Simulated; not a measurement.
# NiCd15S16, r2SCAN +U: a self-consistent calculation at fixed positions

Program: an electronic-structure code (development build), plane waves with its own PAW datasets. The cell is a crystal's, with a point defect. It was generated, and needn't be a real material.

## Input

Lengths are in Å, energies in eV and positions fractional. Keys for the starting density, mixing and convergence are left out.

```yaml
crystal:
  lattice:
    - [-5.83435824, 5.83435824, 5.83435824]
    - [5.83435824, -5.83435824, 5.83435824]
    - [5.83435824, 5.83435824, -5.83435824]
  atoms:
    - { symbol: Ni, position: [0.0, 0.0, 0.0], spin: 2.0 }
    - { symbol: Cd, position: [0.0, 0.25, 0.75] }
    - { symbol: Cd, position: [0.0, 0.5, 0.5] }
    - { symbol: Cd, position: [0.0, 0.75, 0.25] }
    - { symbol: Cd, position: [0.25, 0.0, 0.75] }
    - { symbol: Cd, position: [0.25, 0.25, 0.5] }
    - { symbol: Cd, position: [0.25, 0.5, 0.25] }
    - { symbol: Cd, position: [0.25, 0.75, 0.0] }
    - { symbol: Cd, position: [0.5, 0.0, 0.5] }
    - { symbol: Cd, position: [0.5, 0.25, 0.25] }
    - { symbol: Cd, position: [0.5, 0.5, 0.0] }
    - { symbol: Cd, position: [0.5, 0.75, 0.75] }
    - { symbol: Cd, position: [0.75, 0.0, 0.25] }
    - { symbol: Cd, position: [0.75, 0.25, 0.0] }
    - { symbol: Cd, position: [0.75, 0.5, 0.75] }
    - { symbol: Cd, position: [0.75, 0.75, 0.5] }
    - { symbol: S, position: [0.25, 0.25, 0.25] }
    - { symbol: S, position: [0.25, 0.5, 0.0] }
    - { symbol: S, position: [0.25, 0.75, 0.75] }
    - { symbol: S, position: [0.25, 0.0, 0.5] }
    - { symbol: S, position: [0.5, 0.25, 0.0] }
    - { symbol: S, position: [0.5, 0.5, 0.75] }
    - { symbol: S, position: [0.5, 0.75, 0.5] }
    - { symbol: S, position: [0.5, 0.0, 0.25] }
    - { symbol: S, position: [0.75, 0.25, 0.75] }
    - { symbol: S, position: [0.75, 0.5, 0.5] }
    - { symbol: S, position: [0.75, 0.75, 0.25] }
    - { symbol: S, position: [0.75, 0.0, 0.0] }
    - { symbol: S, position: [0.0, 0.25, 0.5] }
    - { symbol: S, position: [0.0, 0.5, 0.25] }
    - { symbol: S, position: [0.0, 0.75, 0.0] }
    - { symbol: S, position: [0.0, 0.0, 0.75] }
kpoints:
  mp_grid: { grid: [2, 2, 2], shift: [0.0, 0.0, 0.0] }
magnetization:
  spin_polarized: true
scf:
  occupations: { method: fermi_dirac, width: 0.0104 }
hamiltonian:
  pseudopotentials: { kind: paw }
  xc: r2scan
  hubbard:
    projectors: all-electron-ortho-atomic
    sites: [{ species: Ni, l: d, u_eff: 2.65 }]
basis:
  ecutwfc: 500
```

## Result

- Free energy: -144384.5718 eV per cell, -4512.0179 eV per atom (its zero depends on the PAW datasets)
- Energy extrapolated to zero smearing: -144384.5718 eV per cell
- Valence electrons: 414
- k-points at the start of the run: 8 (the crystal's symmetry wasn't imposed)
- Spin: collinear

Electrons near each atom are the smooth valence density's integral over a sphere (radii in Å: Ni 1.38, Cd 1.40, S 1.32). The spheres may overlap, only waves up to 11 Å⁻¹ are summed, and the values aren't ionic charges. The spin moments are the program's own, from other spheres that don't overlap.

| Atom | Electrons | Spin moment, μB |
|---|---|---|
| Ni 1 | 16.86 | 1.73 |
| Cd 2 | 18.76 | 0.00 |
| Cd 3 | 18.76 | 0.00 |
| Cd 4 | 18.76 | 0.00 |
| Cd 5 | 18.76 | 0.00 |
| Cd 6 | 18.76 | 0.00 |
| Cd 7 | 18.76 | 0.00 |
| Cd 8 | 18.76 | 0.00 |
| Cd 9 | 18.76 | 0.00 |
| Cd 10 | 18.76 | 0.00 |
| Cd 11 | 18.76 | 0.00 |
| Cd 12 | 18.76 | 0.00 |
| Cd 13 | 18.76 | 0.00 |
| Cd 14 | 18.76 | 0.00 |
| Cd 15 | 18.76 | 0.00 |
| Cd 16 | 18.76 | 0.00 |
| S 17 | 5.38 | 0.04 |
| S 18 | 5.41 | 0.00 |
| S 19 | 5.41 | 0.00 |
| S 20 | 5.41 | 0.00 |
| S 21 | 5.41 | 0.00 |
| S 22 | 5.41 | 0.00 |
| S 23 | 5.41 | 0.00 |
| S 24 | 5.41 | 0.00 |
| S 25 | 5.41 | 0.00 |
| S 26 | 5.41 | 0.00 |
| S 27 | 5.41 | 0.00 |
| S 28 | 5.38 | 0.04 |
| S 29 | 5.41 | 0.00 |
| S 30 | 5.41 | 0.00 |
| S 31 | 5.39 | 0.01 |
| S 32 | 5.38 | 0.04 |

Eigenvalues of the Hubbard occupation matrices (spin up; spin down):

- Ni 1 3d: 1.00 1.00 1.00 1.00 1.00; 0.13 0.13 0.99 1.00 1.00

Long-wave Fourier components of the smooth valence density, as its integral over the cell times exp(-iG·r), in electrons:

| h k l | d, Å | Re | Im |
|---|---|---|---|
| 0 0 1 | 8.251 | -1.62 | 0.00 |
| 0 1 0 | 8.251 | -1.64 | -0.01 |
| 0 1 -1 | 8.251 | -1.63 | -0.01 |
| 1 0 0 | 8.251 | -1.62 | 0.00 |
| 1 0 -1 | 8.251 | -1.62 | 0.00 |
| 1 -1 0 | 8.251 | -1.63 | 0.01 |
| 1 1 -1 | 5.834 | -1.30 | 0.00 |
| 1 -1 1 | 5.834 | -1.30 | 0.00 |
| 1 -1 -1 | 5.834 | -1.30 | 0.00 |
| 0 1 1 | 4.764 | -1.03 | -0.03 |
| 0 1 -2 | 4.764 | -1.03 | -0.03 |
| 1 0 1 | 4.764 | -1.02 | -0.02 |
| 1 0 -2 | 4.764 | -1.02 | -0.02 |
| 1 -2 0 | 4.764 | -1.04 | 0.01 |

This state isn't known to be the ground state.
